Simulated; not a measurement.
# Ir3LaGe2, PBE: a self-consistent calculation at fixed positions

Program: an electronic-structure code (development build), plane waves with its own PAW datasets. The cell is a known structure type with other elements put in, then strained and with its atoms displaced. It was generated, and needn't be a real material.

## Input

Lengths are in Å, energies in eV and positions fractional. Keys for the starting density, mixing and convergence are left out.

```yaml
crystal:
  lattice:
    - [5.635817, 0.016441, 0.027706]
    - [-2.80367, 4.828929, -0.055207]
    - [0.019366, -0.033379, 3.951827]
  atoms:
    - { symbol: Ir, position: [0.480545, 0.987586, 0.412195] }
    - { symbol: Ir, position: [0.48022, 0.499681, 0.493251] }
    - { symbol: Ir, position: [0.05362, 0.5353, 0.445703] }
    - { symbol: La, position: [0.055778, 0.00868, 0.924479] }
    - { symbol: Ge, position: [0.317448, 0.608148, 0.040612] }
    - { symbol: Ge, position: [0.67327, 0.340191, 0.005323] }
kpoints:
  mp_grid: { grid: [4, 4, 5], shift: [0.5, 0.5, 0.0] }
magnetization:
  spin_polarized: false
scf:
  occupations: { method: fermi_dirac }
  lower_state_search: "off"
hamiltonian:
  pseudopotentials: { kind: paw }
  xc: pbe
basis:
  ecutwfc: 420
```

## Result

- Free energy: -50646.5170 eV per cell, -8441.0862 eV per atom (its zero depends on the PAW datasets)
- Energy extrapolated to zero smearing: -50646.4729 eV per cell
- Valence electrons: 90
- k-points at the start of the run: 40
- Spin: not polarised

Electrons near each atom are the smooth valence density's integral over a sphere (radii in Å: Ir 1.40, La 1.40, Ge 1.40). The spheres may overlap, only waves up to 11 Å⁻¹ are summed, and the values aren't ionic charges.

| Atom | Electrons |
|---|---|
| Ir 1 | 16.22 |
| Ir 2 | 16.32 |
| Ir 3 | 16.51 |
| La 4 | 8.25 |
| Ge 5 | 14.31 |
| Ge 6 | 13.29 |

Long-wave Fourier components of the smooth valence density, as its integral over the cell times exp(-iG·r), in electrons:

| h k l | d, Å | Re | Im |
|---|---|---|---|
| 1 0 0 | 4.882 | -18.0 | -10.8 |
| 1 -1 0 | 4.857 | -15.8 | 1.73 |
| 0 1 0 | 4.837 | -21.8 | 1.11 |
| 0 0 1 | 3.951 | -7.58 | -11.7 |
| 1 -1 1 | 3.091 | 7.27 | 8.68 |
| 0 1 -1 | 3.086 | -0.61 | -7.76 |
| 1 0 -1 | 3.071 | 7.81 | -1.19 |
| 1 0 1 | 3.071 | 1.45 | 9.76 |
| 1 -1 -1 | 3.040 | 1.32 | -13.2 |
| 0 1 1 | 3.035 | 4.40 | -2.83 |
| 2 -1 0 | 2.818 | 12.9 | -0.71 |
| 1 1 0 | 2.806 | 12.8 | 6.33 |
| 1 -2 0 | 2.792 | 10.7 | -5.79 |
| 2 0 0 | 2.441 | 12.7 | -3.36 |

This state isn't known to be the ground state.
